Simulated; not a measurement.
# Bi4Mg4Ba2Br4O4Sm4, a composed functional: a self-consistent calculation at fixed positions

Program: an electronic-structure code (development build), plane waves with its own PAW datasets. The cell is a stack of two films. It was generated, and needn't be a real material.

## Input

Lengths are in Å, energies in eV and positions fractional. Keys for the starting density, mixing and convergence are left out.

```yaml
crystal:
  lattice:
    - [8.598192, 0.010189, 0.000393]
    - [0.005261, 4.476708, 0.002837]
    - [0.000747, 0.010449, 16.408034]
  atoms:
    - { symbol: Bi, position: [0.090423, 0.719331, 0.136037] }
    - { symbol: Bi, position: [0.094469, 0.257184, 0.416258] }
    - { symbol: Bi, position: [0.57653, 0.245853, 0.226019] }
    - { symbol: Bi, position: [0.567977, 0.763956, 0.500253] }
    - { symbol: Mg, position: [0.448706, 0.754104, 0.13664] }
    - { symbol: Mg, position: [0.445652, 0.287352, 0.417267] }
    - { symbol: Mg, position: [0.196998, 0.226708, 0.231518] }
    - { symbol: Mg, position: [0.205005, 0.753901, 0.505024] }
    - { symbol: Ba, position: [0.803143, 0.205548, 0.048667] }
    - { symbol: Ba, position: [0.850577, 0.735019, 0.330826] }
    - { symbol: Br, position: [0.336262, 0.778539, 0.604806] }
    - { symbol: Br, position: [0.159695, 0.788286, 0.829803] }
    - { symbol: Br, position: [0.975309, 0.258622, 0.655257] }
    - { symbol: Br, position: [0.789249, 0.246857, 0.87656] }
    - { symbol: O, position: [0.713461, 0.773847, 0.58371] }
    - { symbol: O, position: [0.515266, 0.745596, 0.789075] }
    - { symbol: O, position: [0.613845, 0.233842, 0.686166] }
    - { symbol: O, position: [0.408445, 0.245333, 0.898901] }
    - { symbol: Sm, position: [0.721091, 0.807389, 0.718141] }
    - { symbol: Sm, position: [0.552063, 0.771918, 0.926507] }
    - { symbol: Sm, position: [0.400656, 0.307452, 0.749053] }
    - { symbol: Sm, position: [0.179774, 0.228346, 0.965288] }
kpoints:
  mp_grid: { grid: [2, 4, 2], shift: [0.0, 0.0, 0.5] }
magnetization:
  spin_polarized: false
scf:
  occupations: { method: fermi_dirac }
  lower_state_search: "off"
hamiltonian:
  pseudopotentials: { kind: paw }
  xc: { exchange: { rpw86: 0.77, pbe: 0.23 }, correlation: lyp }
total_charge: -1
basis:
  ecutwfc: 420
```

## Result

- Free energy: -116150.7385 eV per cell, -5279.5790 eV per atom (its zero depends on the PAW datasets)
- Energy extrapolated to zero smearing: -116150.1588 eV per cell
- Valence electrons: 237
- k-points at the start of the run: 8
- Spin: not polarised

Electrons near each atom are the smooth valence density's integral over a sphere (radii in Å: Bi 1.40, Mg 1.40, Ba 1.40, Br 1.40, O 0.95, Sm 1.40). The spheres may overlap, only waves up to 11 Å⁻¹ are summed, and the values aren't ionic charges.

| Atom | Electrons |
|---|---|
| Bi 1 | 13.04 |
| Bi 2 | 13.08 |
| Bi 3 | 13.02 |
| Bi 4 | 13.33 |
| Mg 5 | 8.92 |
| Mg 6 | 8.95 |
| Mg 7 | 8.86 |
| Mg 8 | 9.55 |
| Ba 9 | 7.46 |
| Ba 10 | 7.38 |
| Br 11 | 6.43 |
| Br 12 | 6.12 |
| Br 13 | 6.06 |
| Br 14 | 6.19 |
| O 15 | 5.76 |
| O 16 | 5.75 |
| O 17 | 5.68 |
| O 18 | 5.64 |
| Sm 19 | 13.86 |
| Sm 20 | 13.73 |
| Sm 21 | 13.80 |
| Sm 22 | 13.75 |

Long-wave Fourier components of the smooth valence density, as its integral over the cell times exp(-iG·r), in electrons:

| h k l | d, Å | Re | Im |
|---|---|---|---|
| 0 0 1 | 16.408 | 1.79 | 13.6 |
| 1 0 0 | 8.598 | -36.4 | -11.5 |
| 0 0 2 | 8.204 | -3.15 | 2.85 |
| 1 0 1 | 7.616 | -12.6 | -28.8 |
| 1 0 -1 | 7.616 | 15.6 | 19.2 |
| 1 0 2 | 5.936 | 20.6 | -18.1 |
| 1 0 -2 | 5.935 | 2.07 | -10.7 |
| 0 0 3 | 5.469 | -17.5 | -6.07 |
| 1 0 3 | 4.615 | 15.5 | 14.8 |
| 1 0 -3 | 4.615 | 18.7 | 29.2 |
| 0 1 0 | 4.477 | 5.73 | -0.44 |
| 0 1 1 | 4.320 | -9.37 | -6.56 |
| 0 1 -1 | 4.317 | 15.5 | -15.1 |
| 2 0 0 | 4.299 | 10.1 | -36.8 |

This state isn't known to be the ground state.
